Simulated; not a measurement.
# Ir4B4Y2, PBE: a self-consistent calculation at fixed positions

Program: an electronic-structure code (development build), plane waves with its own PAW datasets. The cell is strained, with displaced atoms. It was generated, and needn't be a real material.

## Input

Lengths are in Å, energies in eV and positions fractional. Keys for the starting density, mixing and convergence are left out.

```yaml
crystal:
  lattice:
    - [0.132737, 4.516401, 2.839069]
    - [-0.002694, -4.551894, 2.896139]
    - [5.501336, 0.097069, -2.745136]
  atoms:
    - { symbol: Ir, position: [0.763631, 0.498615, 0.994016] }
    - { symbol: Ir, position: [0.991731, 0.747366, 0.499944] }
    - { symbol: Ir, position: [0.240238, 0.473778, 0.025654] }
    - { symbol: Ir, position: [0.959837, 0.189864, 0.486296] }
    - { symbol: B, position: [0.686449, 0.816683, 0.247169] }
    - { symbol: B, position: [0.05286, 0.450463, 0.262484] }
    - { symbol: B, position: [0.313227, 0.28342, 0.696583] }
    - { symbol: B, position: [0.997088, 0.651827, 0.795879] }
    - { symbol: "Y", position: [0.384099, 0.12576, 0.22919] }
    - { symbol: "Y", position: [0.621308, 0.854098, 0.73613] }
kpoints:
  mp_grid: { grid: [4, 4, 3], shift: [0.5, 0.5, 0.0] }
magnetization:
  spin_polarized: false
scf:
  occupations: { method: fermi_dirac }
hamiltonian:
  pseudopotentials: { kind: paw }
  xc: pbe
basis:
  ecutwfc: 420
```

## Result

- Free energy: -56066.1452 eV per cell, -5606.6145 eV per atom (its zero depends on the PAW datasets)
- Energy extrapolated to zero smearing: -56066.0745 eV per cell
- Valence electrons: 102
- k-points at the start of the run: 24
- Spin: not polarised

Electrons near each atom are the smooth valence density's integral over a sphere (radii in Å: Ir 1.40, B 1.15, Y 1.40). The spheres may overlap, only waves up to 11 Å⁻¹ are summed, and the values aren't ionic charges.

| Atom | Electrons |
|---|---|
| Ir 1 | 16.43 |
| Ir 2 | 16.48 |
| Ir 3 | 16.50 |
| Ir 4 | 16.81 |
| B 5 | 3.40 |
| B 6 | 3.39 |
| B 7 | 3.30 |
| B 8 | 3.14 |
| Y 9 | 8.93 |
| Y 10 | 8.91 |

Long-wave Fourier components of the smooth valence density, as its integral over the cell times exp(-iG·r), in electrons:

| h k l | d, Å | Re | Im |
|---|---|---|---|
| 0 0 1 | 5.560 | -0.03 | -3.21 |
| 1 -1 0 | 4.532 | 3.37 | 0.53 |
| 1 0 0 | 4.507 | 19.4 | 3.51 |
| 0 1 0 | 4.501 | -14.6 | 0.20 |
| 0 1 -1 | 4.428 | -19.3 | -3.23 |
| 1 0 -1 | 4.335 | -13.9 | -3.25 |
| 1 -1 1 | 3.565 | -7.55 | -0.27 |
| 1 -1 -1 | 3.463 | 2.39 | -3.20 |
| 1 0 1 | 3.016 | -24.8 | -3.98 |
| 0 1 1 | 2.983 | -30.7 | -2.33 |
| 0 1 -2 | 2.919 | -19.8 | -3.01 |
| 1 1 -1 | 2.865 | -8.44 | -2.78 |
| 1 0 -2 | 2.864 | 30.8 | -1.02 |
| 0 0 2 | 2.780 | 22.2 | -2.73 |

This state isn't known to be the ground state.
